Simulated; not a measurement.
# Zr2Te2Ge2, a composed functional: a self-consistent calculation at fixed positions

Program: an electronic-structure code (development build), plane waves with its own PAW datasets. The cell is a slab in vacuum. It was generated, and needn't be a real material.

## Input

Lengths are in Å, energies in eV and positions fractional. Keys for the starting density, mixing and convergence are left out.

```yaml
crystal:
  lattice:
    - [4.014083, 0.0, 0.0]
    - [0.2391, -8.498645, 0.0]
    - [0.0, 0.0, 14.784808]
  atoms:
    - { symbol: Zr, position: [0.554468, 0.720857, 0.197872] }
    - { symbol: Zr, position: [0.030346, 0.280871, 0.057023] }
    - { symbol: Te, position: [0.519154, 0.344756, 0.191288] }
    - { symbol: Te, position: [0.007035, 0.638131, 0.058339] }
    - { symbol: Ge, position: [0.014653, 0.982099, 0.196009] }
    - { symbol: Ge, position: [0.522641, 0.010641, 0.0749] }
kpoints:
  mp_grid: { grid: [5, 2, 1], shift: [0.0, 0.0, 0.0] }
magnetization:
  spin_polarized: false
scf:
  occupations: { method: gaussian, width: 0.0114 }
  lower_state_search: "off"
hamiltonian:
  pseudopotentials: { kind: paw }
  xc: { exchange: { pbe: 0.25, rpbe: 0.75 }, correlation: vwn5 }
basis:
  ecutwfc: 420
```

## Result

- Free energy: -31232.2640 eV per cell, -5205.3773 eV per atom (its zero depends on the PAW datasets)
- Energy extrapolated to zero smearing: -31232.2632 eV per cell
- Valence electrons: 84
- k-points at the start of the run: 6
- Spin: not polarised

Electrons near each atom are the smooth valence density's integral over a sphere (radii in Å: Zr 1.40, Te 1.40, Ge 1.40). The spheres may overlap, only waves up to 11 Å⁻¹ are summed, and the values aren't ionic charges.

| Atom | Electrons |
|---|---|
| Zr 1 | 9.88 |
| Zr 2 | 9.91 |
| Te 3 | 14.18 |
| Te 4 | 14.17 |
| Ge 5 | 12.76 |
| Ge 6 | 12.76 |

Long-wave Fourier components of the smooth valence density, as its integral over the cell times exp(-iG·r), in electrons:

| h k l | d, Å | Re | Im |
|---|---|---|---|
| 0 0 1 | 14.785 | 51.5 | -54.3 |
| 0 1 0 | 8.499 | 4.52 | -0.32 |
| 0 0 2 | 7.392 | -2.83 | -51.3 |
| 0 1 1 | 7.368 | 1.38 | -5.01 |
| 0 1 -1 | 7.368 | 2.05 | 4.34 |
| 0 1 2 | 5.578 | -4.04 | -4.13 |
| 0 1 -2 | 5.578 | -2.37 | 4.61 |
| 0 0 3 | 4.928 | -17.3 | -14.3 |
| 0 1 3 | 4.263 | -5.01 | 0.69 |
| 0 1 -3 | 4.263 | -4.41 | 2.03 |
| 0 2 0 | 4.249 | 1.16 | 0.54 |
| 0 2 1 | 4.084 | 7.34 | -6.80 |
| 0 2 -1 | 4.084 | -5.23 | -4.50 |
| 1 0 0 | 4.013 | 0.45 | 2.54 |

This state isn't known to be the ground state.
